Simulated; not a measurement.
# Sn2Co2S8Cu4, PBE: a self-consistent calculation at fixed positions

Program: an electronic-structure code (development build), plane waves with its own PAW datasets. The cell is strained, with displaced atoms. It was generated, and needn't be a real material.

## Input

Lengths are in Å, energies in eV and positions fractional. Keys for the starting density, mixing and convergence are left out.

```yaml
crystal:
  lattice:
    - [-2.657431, 8.043096, 5.187763]
    - [5.494613, 0.086037, -0.039188]
    - [2.829505, 2.732267, -5.178577]
  atoms:
    - { symbol: Sn, position: [0.259255, 0.501424, 0.241077] }
    - { symbol: Sn, position: [0.746764, 0.51104, 0.759222] }
    - { symbol: Co, position: [0.025198, 0.016133, 0.996094] }
    - { symbol: Co, position: [0.515585, 0.025687, 0.486488] }
    - { symbol: S, position: [0.183831, 0.392561, 0.909588] }
    - { symbol: S, position: [0.691908, 0.373753, 0.417102] }
    - { symbol: S, position: [0.311415, 0.106369, 0.584185] }
    - { symbol: S, position: [0.81927, 0.099436, 0.066674] }
    - { symbol: S, position: [0.473056, 0.930873, 0.164141] }
    - { symbol: S, position: [0.932863, 0.904493, 0.670277] }
    - { symbol: S, position: [0.042206, 0.580206, 0.31943] }
    - { symbol: S, position: [0.560186, 0.631853, 0.81513] }
    - { symbol: Cu, position: [0.379784, 0.238059, 0.893333] }
    - { symbol: Cu, position: [0.904041, 0.272149, 0.371919] }
    - { symbol: Cu, position: [0.13921, 0.7957, 0.627786] }
    - { symbol: Cu, position: [0.664486, 0.75167, 0.168612] }
kpoints:
  mp_grid: { grid: [2, 4, 3], shift: [0.0, 0.5, 0.0] }
magnetization:
  spin_polarized: false
scf:
  occupations: { method: fermi_dirac }
  lower_state_search: "off"
hamiltonian:
  pseudopotentials: { kind: paw }
  xc: pbe
basis:
  ecutwfc: 420
```

## Result

- Free energy: -56018.7059 eV per cell, -3501.1691 eV per atom (its zero depends on the PAW datasets)
- Energy extrapolated to zero smearing: -56018.4475 eV per cell
- Valence electrons: 186
- k-points at the start of the run: 12
- Spin: not polarised

Electrons near each atom are the smooth valence density's integral over a sphere (radii in Å: Sn 1.40, Co 1.39, S 1.32, Cu 1.40). The spheres may overlap, only waves up to 11 Å⁻¹ are summed, and the values aren't ionic charges.

| Atom | Electrons |
|---|---|
| Sn 1 | 12.31 |
| Sn 2 | 12.48 |
| Co 3 | 16.60 |
| Co 4 | 16.65 |
| S 5 | 5.54 |
| S 6 | 5.64 |
| S 7 | 5.60 |
| S 8 | 5.57 |
| S 9 | 5.48 |
| S 10 | 5.55 |
| S 11 | 5.95 |
| S 12 | 5.47 |
| Cu 13 | 18.87 |
| Cu 14 | 19.45 |
| Cu 15 | 18.87 |
| Cu 16 | 19.17 |

Long-wave Fourier components of the smooth valence density, as its integral over the cell times exp(-iG·r), in electrons:

| h k l | d, Å | Re | Im |
|---|---|---|---|
| 1 0 0 | 9.558 | 3.31 | 0.47 |
| 0 0 1 | 5.793 | -0.48 | -4.54 |
| 1 0 -1 | 5.161 | -20.9 | -2.83 |
| 1 -1 -1 | 4.878 | 4.34 | -2.98 |
| 0 1 1 | 4.833 | -1.57 | 2.31 |
| 0 1 0 | 4.819 | 13.0 | -5.00 |
| 2 0 0 | 4.779 | 5.04 | -5.82 |
| 1 0 1 | 4.771 | 14.5 | -3.80 |
| 1 -1 0 | 4.690 | 5.22 | -6.11 |
| 1 1 0 | 3.998 | -6.09 | -4.85 |
| 2 -1 -1 | 3.980 | -2.56 | 0.94 |
| 1 1 1 | 3.908 | -12.9 | 15.8 |
| 2 0 -1 | 3.858 | -6.35 | 5.34 |
| 2 -1 0 | 3.786 | -14.7 | 9.96 |

This state isn't known to be the ground state.
